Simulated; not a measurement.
# LaS2Na, Hartree-Fock: a self-consistent calculation at fixed positions

Program: an electronic-structure code (development build), plane waves with its own PAW datasets. The cell is a known structure type with other elements put in, at an estimated volume. It was generated, and needn't be a real material.

## Input

Lengths are in Å, energies in eV and positions fractional. Keys for the starting density, mixing and convergence are left out.

```yaml
crystal:
  lattice:
    - [4.03588, 0.0, 0.0]
    - [-2.01794, 3.495176, 0.0]
    - [-2.01794, 1.165055, 6.791016]
  atoms:
    - { symbol: La, position: [0.0, 0.0, 0.0] }
    - { symbol: S, position: [0.25731, 0.74269, 0.77193] }
    - { symbol: S, position: [0.74269, 0.25731, 0.22807] }
    - { symbol: Na, position: [0.5, 0.5, 0.5] }
kpoints:
  mp_grid: { grid: [3, 3, 2], shift: [0, 0, 0] }
magnetization:
  spin_polarized: false
scf:
  occupations: { method: gaussian, width: 0.063 }
hamiltonian:
  pseudopotentials: { kind: paw }
  xc: hf
basis:
  ecutwfc: 420
```

## Result

The hybrid ran on the mesh above. Its free energy and density were then corrected to a 5×5×3 mesh, by adding the change that a PBE run showed between the two meshes.

- Free energy: -9441.1216 eV per cell, -2360.2804 eV per atom (its zero depends on the PAW datasets)
- Valence electrons: 32
- k-points at the start of the run: 8
- Spin: not polarised

Electrons near each atom are the smooth valence density's integral over a sphere (radii in Å: La 1.40, S 1.32, Na 1.40). The spheres may overlap, only waves up to 11 Å⁻¹ are summed, and the values aren't ionic charges.

| Atom | Electrons |
|---|---|
| La 1 | 8.09 |
| S 2 | 5.55 |
| S 3 | 5.55 |
| Na 4 | 8.21 |

Long-wave Fourier components of the smooth valence density, as its integral over the cell times exp(-iG·r), in electrons:

| h k l | d, Å | Re | Im |
|---|---|---|---|
| 0 0 1 | 6.791 | 1.76 | 0.00 |
| 0 1 0 | 3.445 | -2.52 | 0.00 |
| 1 -1 -1 | 3.445 | -2.52 | 0.00 |
| 1 0 0 | 3.445 | -2.52 | 0.00 |
| 0 0 2 | 3.396 | 5.37 | 0.00 |
| 0 1 1 | 3.306 | 5.10 | 0.00 |
| 1 -1 0 | 3.306 | 5.10 | 0.00 |
| 1 0 -1 | 3.306 | 5.10 | 0.00 |
| 0 1 -1 | 2.882 | 15.3 | 0.00 |
| 1 0 1 | 2.882 | 15.3 | 0.00 |
| 1 -1 -2 | 2.882 | 15.3 | 0.00 |
| 0 1 2 | 2.653 | -4.24 | 0.00 |
| 1 -1 1 | 2.653 | -4.24 | 0.00 |
| 1 0 -2 | 2.653 | -4.24 | 0.00 |

This state isn't known to be the ground state.
